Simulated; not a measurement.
# NbNaO3, PBEsol with spin-orbit coupling: a self-consistent calculation at fixed positions

Program: an electronic-structure code (development build), plane waves with its own PAW datasets. The cell matches entry 1011064 of the Crystallography Open Database, at 1.018 times its volume per atom.

## Input

Lengths are in Å, energies in eV and positions fractional. Keys for the starting density, mixing and convergence are left out.

```yaml
crystal:
  lattice:
    - [3.929116, 0.0, 0.0]
    - [0.0, 3.929116, 0.0]
    - [0.0, 0.0, 3.929116]
  atoms:
    - { symbol: Nb, position: [0.5, 0.5, 0.5], spin: 1, spin_axis: [0.0, 0.0, 1.0] }
    - { symbol: Na, position: [0.0, 0.0, 0.0] }
    - { symbol: O, position: [0.5, 0.5, 0.0] }
    - { symbol: O, position: [0.0, 0.5, 0.5] }
    - { symbol: O, position: [0.5, 0.0, 0.5] }
kpoints:
  mp_grid: { grid: [5, 5, 5], shift: [0.5, 0.5, 0.5] }
magnetization:
  noncollinear: true
  spin_orbit: true
scf:
  occupations: { method: gaussian, width: 0.0118 }
hamiltonian:
  pseudopotentials: { kind: paw_fr }
  xc: pbesol
basis:
  ecutwfc: 420
```

## Result

- Free energy: -7659.8489 eV per cell, -1531.9698 eV per atom (its zero depends on the PAW datasets)
- Energy extrapolated to zero smearing: -7659.8489 eV per cell
- Valence electrons: 40
- k-points at the start of the run: 18
- Spin: spinor wavefunctions, with every site's spin moment under 0.01 μB

Electrons near each atom are the smooth valence density's integral over a sphere (radii in Å: Nb 1.40, Na 1.40, O 0.95). The spheres may overlap, only waves up to 11 Å⁻¹ are summed, and the values aren't ionic charges.

| Atom | Electrons |
|---|---|
| Nb 1 | 12.22 |
| Na 2 | 8.22 |
| O 3 | 5.76 |
| O 4 | 5.76 |
| O 5 | 5.76 |

Long-wave Fourier components of the smooth valence density, as its integral over the cell times exp(-iG·r), in electrons:

| h k l | d, Å | Re | Im |
|---|---|---|---|
| 0 0 1 | 3.929 | -6.23 | 0.00 |
| 0 1 0 | 3.929 | -6.23 | 0.00 |
| 1 0 0 | 3.929 | -6.23 | 0.00 |
| 0 1 1 | 2.778 | 8.21 | 0.00 |
| 0 1 -1 | 2.778 | 8.21 | 0.00 |
| 1 0 1 | 2.778 | 8.21 | 0.00 |
| 1 0 -1 | 2.778 | 8.21 | 0.00 |
| 1 1 0 | 2.778 | 8.21 | 0.00 |
| 1 -1 0 | 2.778 | 8.21 | 0.00 |
| 1 1 1 | 2.268 | 11.8 | 0.00 |
| 1 1 -1 | 2.268 | 11.8 | 0.00 |
| 1 -1 1 | 2.268 | 11.8 | 0.00 |
| 1 -1 -1 | 2.268 | 11.8 | 0.00 |
| 0 0 2 | 1.965 | 17.7 | 0.00 |

This state isn't known to be the ground state.
